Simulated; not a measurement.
# CSH4, HSE06: a self-consistent calculation at fixed positions

Program: an electronic-structure code (development build), plane waves with its own PAW datasets. The system is an isolated atom, molecule or cluster in a periodic box.

## Input

Lengths are in Å, energies in eV and positions fractional. Keys for the starting density, mixing and convergence are left out.

```yaml
crystal:
  lattice:
    - [10.499419, 0.0, 0.0]
    - [0.0, 9.639108, 0.0]
    - [0.0, 0.0, 9.519754]
  atoms:
    - { symbol: C, position: [0.420568588, 0.484843379, 0.481961924] }
    - { symbol: S, position: [0.590929533, 0.458680857, 0.48284075] }
    - { symbol: H, position: [0.402533882, 0.588414269, 0.440295246] }
    - { symbol: H, position: [0.384154861, 0.478651438, 0.585817447] }
    - { symbol: H, position: [0.375536596, 0.40905404, 0.414182553] }
    - { symbol: H, position: [0.624463404, 0.59094596, 0.51740305] }
kpoints:
  mp_grid: { grid: [1, 1, 1], shift: [0, 0, 0] }
magnetization:
  spin_polarized: false
scf:
  occupations: { method: cold, width: 0.0376 }
hamiltonian:
  pseudopotentials: { kind: paw }
  xc: hse06
basis:
  ecutwfc: 420
```

## Result

- Free energy: -1217.9194 eV per cell, -202.9866 eV per atom (its zero depends on the PAW datasets)
- Valence electrons: 14
- k-points at the start of the run: 1
- Spin: not polarised

Electrons near each atom are the smooth valence density's integral over a sphere (radii in Å: C 1.06, S 1.32, H 0.66). The spheres may overlap, only waves up to 11 Å⁻¹ are summed, and the values aren't ionic charges.

| Atom | Electrons |
|---|---|
| C 1 | 4.55 |
| S 2 | 5.65 |
| H 3 | 0.88 |
| H 4 | 0.92 |
| H 5 | 0.88 |
| H 6 | 0.75 |

Long-wave Fourier components of the smooth valence density, as its integral over the cell times exp(-iG·r), in electrons:

| h k l | d, Å | Re | Im |
|---|---|---|---|
| 1 0 0 | 10.499 | -10.9 | 0.15 |
| 0 1 0 | 9.639 | -12.5 | -1.51 |
| 0 0 1 | 9.520 | -12.7 | -1.28 |
| 1 1 0 | 7.101 | 9.98 | 1.16 |
| 1 -1 0 | 7.101 | 9.67 | -1.19 |
| 1 0 1 | 7.053 | 9.79 | 0.85 |
| 1 0 -1 | 7.053 | 10.1 | -1.18 |
| 0 1 1 | 6.773 | 11.1 | 2.41 |
| 0 1 -1 | 6.773 | 11.6 | 0.22 |
| 1 1 1 | 5.692 | -8.86 | -1.91 |
| 1 1 -1 | 5.692 | -9.29 | -0.07 |
| 1 -1 1 | 5.692 | -8.85 | 0.23 |
| 1 -1 -1 | 5.692 | -8.73 | 1.90 |
| 2 0 0 | 5.250 | 4.10 | 0.15 |

This state isn't known to be the ground state.
